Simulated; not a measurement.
# Re2Rb2Cl2O6, r2SCAN: a self-consistent calculation at fixed positions

Program: an electronic-structure code (development build), plane waves with its own PAW datasets. The cell is a known structure type with other elements put in, at an estimated volume. It was generated, and needn't be a real material.

## Input

Lengths are in Å, energies in eV and positions fractional. Keys for the starting density, mixing and convergence are left out.

```yaml
crystal:
  lattice:
    - [7.100604, 0.0, 0.0]
    - [0.0, 3.967644, 0.0]
    - [-2.080816, 0.0, 7.987248]
  atoms:
    - { symbol: Re, position: [0.3798, 0.25, 0.32471] }
    - { symbol: Re, position: [0.6202, 0.75, 0.67529] }
    - { symbol: Rb, position: [0.14581, 0.25, 0.74959] }
    - { symbol: Rb, position: [0.85419, 0.75, 0.25041] }
    - { symbol: Cl, position: [0.7825, 0.25, 0.9221] }
    - { symbol: Cl, position: [0.2175, 0.75, 0.0779] }
    - { symbol: O, position: [0.5511, 0.25, 0.5847] }
    - { symbol: O, position: [0.4489, 0.75, 0.4153] }
    - { symbol: O, position: [0.1592, 0.25, 0.3816] }
    - { symbol: O, position: [0.8408, 0.75, 0.6184] }
    - { symbol: O, position: [0.5904, 0.25, 0.249] }
    - { symbol: O, position: [0.4096, 0.75, 0.751] }
kpoints:
  mp_grid: { grid: [3, 5, 3], shift: [0.5, 0.0, 0.5] }
magnetization:
  spin_polarized: false
scf:
  occupations: { method: fermi_dirac }
  lower_state_search: "off"
hamiltonian:
  pseudopotentials: { kind: paw }
  xc: r2scan
basis:
  ecutwfc: 500
```

## Result

- Free energy: -33897.9183 eV per cell, -2824.8265 eV per atom (its zero depends on the PAW datasets)
- Energy extrapolated to zero smearing: -33897.8432 eV per cell
- Valence electrons: 98
- k-points at the start of the run: 15
- Spin: not polarised

Electrons near each atom are the smooth valence density's integral over a sphere (radii in Å: Re 1.40, Rb 1.40, Cl 1.28, O 0.95). The spheres may overlap, only waves up to 11 Å⁻¹ are summed, and the values aren't ionic charges.

| Atom | Electrons |
|---|---|
| Re 1 | 14.36 |
| Re 2 | 14.36 |
| Rb 3 | 7.49 |
| Rb 4 | 7.49 |
| Cl 5 | 6.16 |
| Cl 6 | 6.16 |
| O 7 | 5.64 |
| O 8 | 5.64 |
| O 9 | 5.76 |
| O 10 | 5.76 |
| O 11 | 5.74 |
| O 12 | 5.74 |

Long-wave Fourier components of the smooth valence density, as its integral over the cell times exp(-iG·r), in electrons:

| h k l | d, Å | Re | Im |
|---|---|---|---|
| 0 0 1 | 7.987 | -19.3 | 0.00 |
| 1 0 0 | 6.871 | -21.5 | 0.00 |
| 1 0 -1 | 6.012 | 26.2 | 0.00 |
| 1 0 1 | 4.660 | 3.05 | 0.00 |
| 0 0 2 | 3.994 | -22.3 | 0.00 |
| 1 0 -2 | 3.907 | -7.52 | 0.00 |
| 0 1 1 | 3.553 | -13.9 | 0.00 |
| 0 1 -1 | 3.553 | 13.9 | 0.00 |
| 2 0 -1 | 3.492 | -23.1 | 0.00 |
| 1 1 0 | 3.436 | -11.8 | 0.00 |
| 1 -1 0 | 3.436 | 11.8 | 0.00 |
| 2 0 0 | 3.436 | -1.21 | 0.00 |
| 1 1 -1 | 3.312 | -2.16 | 0.00 |
| 1 -1 -1 | 3.312 | 2.16 | 0.00 |

This state isn't known to be the ground state.
